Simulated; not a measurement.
# S4GaInCd, PBE with spin-orbit coupling: a self-consistent calculation at fixed positions

Program: an electronic-structure code (development build), plane waves with its own PAW datasets. The cell is strained, with displaced atoms. It was generated, and needn't be a real material.

## Input

Lengths are in Å, energies in eV and positions fractional. Keys for the starting density, mixing and convergence are left out.

```yaml
crystal:
  lattice:
    - [4.075117, -0.036234, 0.025138]
    - [-2.068938, 3.503534, -0.004448]
    - [0.081705, 0.030479, 12.892212]
  atoms:
    - { symbol: S, position: [0.016587, 0.00493, 0.353151] }
    - { symbol: S, position: [0.328287, 0.66622, 0.103733] }
    - { symbol: Ga, position: [0.320979, 0.656429, 0.285269] }
    - { symbol: In, position: [0.349421, 0.68338, 0.809037] }
    - { symbol: Cd, position: [0.01173, 0.981067, 0.539294] }
    - { symbol: S, position: [0.639613, 0.314977, 0.921647] }
    - { symbol: S, position: [0.351277, 0.674968, 0.609274] }
kpoints:
  mp_grid: { grid: [5, 5, 2], shift: [0.5, 0.0, 0.5] }
magnetization:
  noncollinear: true
  spin_orbit: true
scf:
  occupations: { method: gaussian, width: 0.0196 }
hamiltonian:
  pseudopotentials: { kind: paw_fr }
  xc: pbe
basis:
  ecutwfc: 420
```

## Result

- Free energy: -21249.7075 eV per cell, -3035.6725 eV per atom (its zero depends on the PAW datasets)
- Energy extrapolated to zero smearing: -21249.7075 eV per cell
- Valence electrons: 70
- k-points at the start of the run: 25
- Spin: spinor wavefunctions, with every site's spin moment under 0.01 μB

Electrons near each atom are the smooth valence density's integral over a sphere (radii in Å: S 1.32, Ga 1.40, In 1.40, Cd 1.40). The spheres may overlap, only waves up to 11 Å⁻¹ are summed, and the values aren't ionic charges.

| Atom | Electrons |
|---|---|
| S 1 | 5.36 |
| S 2 | 5.01 |
| Ga 3 | 11.89 |
| In 4 | 11.29 |
| Cd 5 | 18.87 |
| S 6 | 5.02 |
| S 7 | 5.40 |

Long-wave Fourier components of the smooth valence density, as its integral over the cell times exp(-iG·r), in electrons:

| h k l | d, Å | Re | Im |
|---|---|---|---|
| 0 0 1 | 12.891 | -15.3 | 2.30 |
| 0 0 2 | 6.446 | 0.86 | 3.04 |
| 0 0 3 | 4.297 | -9.74 | 17.2 |
| 1 -1 0 | 3.545 | 3.89 | 15.5 |
| 1 0 0 | 3.490 | 3.26 | -20.0 |
| 0 1 0 | 3.485 | 4.68 | 20.1 |
| 1 -1 1 | 3.426 | -14.6 | 2.21 |
| 1 -1 -1 | 3.411 | -20.6 | -0.19 |
| 1 0 1 | 3.380 | -21.5 | 1.91 |
| 0 1 1 | 3.368 | -15.5 | -0.75 |
| 0 1 -1 | 3.360 | -18.5 | -5.66 |
| 1 0 -1 | 3.358 | -14.7 | 3.35 |
| 0 0 4 | 3.223 | 5.11 | -28.4 |
| 1 -1 2 | 3.118 | 14.9 | -21.4 |

This state isn't known to be the ground state.
